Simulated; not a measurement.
# Cs4F8O2Te2, PBE: a self-consistent calculation at fixed positions

Program: an electronic-structure code (development build), plane waves with its own PAW datasets. The cell is a slab in vacuum. It was generated, and needn't be a real material.

## Input

Lengths are in Å, energies in eV and positions fractional. Keys for the starting density, mixing and convergence are left out.

```yaml
crystal:
  lattice:
    - [7.187812, 0.0, 0.0]
    - [0.198692, -8.290626, 0.0]
    - [0.0, 0.0, 22.23623515]
  atoms:
    - { symbol: Cs, position: [0.74116, 0.925239, 0.4108981] }
    - { symbol: Cs, position: [0.253769, 0.147934, 0.37427233] }
    - { symbol: F, position: [0.93899, 0.444141, 0.56698537] }
    - { symbol: F, position: [0.440628, 0.94168, 0.50095172] }
    - { symbol: F, position: [0.041171, 0.07648, 0.62370786] }
    - { symbol: F, position: [0.547922, 0.311156, 0.44202935] }
    - { symbol: F, position: [0.041813, 0.936359, 0.50250088] }
    - { symbol: F, position: [0.543792, 0.448153, 0.56456186] }
    - { symbol: F, position: [0.948289, 0.306483, 0.44091576] }
    - { symbol: F, position: [0.439435, 0.085662, 0.62572767] }
    - { symbol: Cs, position: [0.738719, 0.782445, 0.60170964] }
    - { symbol: Cs, position: [0.2459, 0.601453, 0.46699] }
    - { symbol: O, position: [0.751911, 0.574359, 0.47063048] }
    - { symbol: O, position: [0.241198, 0.804839, 0.59733912] }
    - { symbol: Te, position: [0.734217, 0.370193, 0.50264194] }
    - { symbol: Te, position: [0.242023, 0.011077, 0.56190821] }
kpoints:
  mp_grid: { grid: [3, 2, 1], shift: [0.0, 0.5, 0.0] }
magnetization:
  spin_polarized: false
scf:
  occupations: { method: fermi_dirac }
hamiltonian:
  pseudopotentials: { kind: paw }
  xc: pbe
basis:
  ecutwfc: 420
```

## Result

- Free energy: -44249.8005 eV per cell, -2765.6125 eV per atom (its zero depends on the PAW datasets)
- Energy extrapolated to zero smearing: -44249.7688 eV per cell
- Valence electrons: 136
- k-points at the start of the run: 3
- Spin: not polarised

Electrons near each atom are the smooth valence density's integral over a sphere (radii in Å: Cs 1.40, F 0.96, O 0.95, Te 1.40). The spheres may overlap, only waves up to 11 Å⁻¹ are summed, and the values aren't ionic charges.

| Atom | Electrons |
|---|---|
| Cs 1 | 6.67 |
| Cs 2 | 6.67 |
| F 3 | 6.64 |
| F 4 | 6.72 |
| F 5 | 6.66 |
| F 6 | 6.74 |
| F 7 | 6.71 |
| F 8 | 6.67 |
| F 9 | 6.69 |
| F 10 | 6.65 |
| Cs 11 | 6.67 |
| Cs 12 | 6.67 |
| O 13 | 5.68 |
| O 14 | 5.59 |
| Te 15 | 14.49 |
| Te 16 | 14.41 |

Long-wave Fourier components of the smooth valence density, as its integral over the cell times exp(-iG·r), in electrons:

| h k l | d, Å | Re | Im |
|---|---|---|---|
| 0 0 1 | 22.236 | -120 | 12.4 |
| 0 0 2 | 11.118 | 80.5 | -19.2 |
| 0 1 0 | 8.291 | 14.5 | -13.2 |
| 0 1 1 | 7.768 | -14.4 | 19.4 |
| 0 1 -1 | 7.768 | -2.55 | 2.98 |
| 0 0 3 | 7.412 | -35.3 | 17.5 |
| 1 0 0 | 7.186 | -0.85 | 0.03 |
| 1 0 1 | 6.838 | 6.47 | -1.85 |
| 1 0 -1 | 6.838 | -4.87 | -2.99 |
| 0 1 2 | 6.646 | 3.74 | -19.7 |
| 0 1 -2 | 6.646 | -14.9 | 6.58 |
| 1 0 2 | 6.035 | -11.7 | 6.88 |
| 1 0 -2 | 6.035 | 10.2 | 8.84 |
| 0 0 4 | 5.559 | 2.00 | -8.11 |

This state isn't known to be the ground state.
